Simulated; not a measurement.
# IrBaO3, HSE06: a self-consistent calculation at fixed positions

Program: an electronic-structure code (development build), plane waves with its own PAW datasets. The cell is strained, with displaced atoms. It was generated, and needn't be a real material.

## Input

Lengths are in Å, energies in eV and positions fractional. Keys for the starting density, mixing and convergence are left out.

```yaml
crystal:
  lattice:
    - [4.046453, -0.018022, -0.090002]
    - [-0.018022, 4.136588, -0.088378]
    - [-0.090002, -0.088378, 4.005903]
  atoms:
    - { symbol: Ir, position: [0.004047, 0.012742, 0.973282], spin: 1.0 }
    - { symbol: Ba, position: [0.51962, 0.494223, 0.526823] }
    - { symbol: O, position: [0.480283, 0.991179, 0.991323] }
    - { symbol: O, position: [0.997071, 0.491735, 0.990799] }
    - { symbol: O, position: [0.998272, 0.000703, 0.500582] }
kpoints:
  mp_grid: { grid: [5, 4, 5], shift: [0, 0, 0] }
magnetization:
  spin_polarized: true
scf:
  occupations: { method: gaussian, width: 0.1734 }
hamiltonian:
  pseudopotentials: { kind: paw }
  xc: hse06
basis:
  ecutwfc: 420
```

## Result

- Free energy: -19592.4579 eV per cell, -3918.4916 eV per atom (its zero depends on the PAW datasets)
- Energy extrapolated to zero smearing: -19592.4509 eV per cell
- Valence electrons: 45
- k-points at the start of the run: 51
- Spin: collinear
- Total spin moment of the cell: about 1.0 μB

Electrons near each atom are the smooth valence density's integral over a sphere (radii in Å: Ir 1.40, Ba 1.40, O 0.95). The spheres may overlap, only waves up to 11 Å⁻¹ are summed, and the values aren't ionic charges. The spin moments are the program's own, from other spheres that don't overlap.

| Atom | Electrons | Spin moment, μB |
|---|---|---|
| Ir 1 | 16.34 | 0.42 |
| Ba 2 | 7.41 | 0.00 |
| O 3 | 5.75 | 0.12 |
| O 4 | 5.73 | 0.05 |
| O 5 | 5.76 | 0.20 |

Long-wave Fourier components of the smooth valence density, as its integral over the cell times exp(-iG·r), in electrons:

| h k l | d, Å | Re | Im |
|---|---|---|---|
| 0 1 0 | 4.133 | 12.0 | -1.19 |
| 1 0 0 | 4.043 | 12.1 | -0.14 |
| 0 0 1 | 4.000 | 12.0 | 3.51 |
| 0 1 -1 | 2.939 | 8.01 | -1.66 |
| 1 0 -1 | 2.910 | 8.11 | -2.24 |
| 1 -1 0 | 2.905 | 8.16 | -0.07 |
| 1 1 0 | 2.876 | 8.07 | -2.34 |
| 0 1 1 | 2.814 | 7.74 | 0.45 |
| 1 0 1 | 2.782 | 7.51 | -0.02 |
| 1 1 -1 | 2.407 | -5.99 | -2.85 |
| 1 -1 -1 | 2.353 | -5.57 | -0.66 |
| 1 -1 1 | 2.349 | -5.59 | 1.69 |
| 1 1 1 | 2.269 | -5.10 | -0.45 |
| 0 2 0 | 2.067 | 16.4 | -0.22 |

This state isn't known to be the ground state.
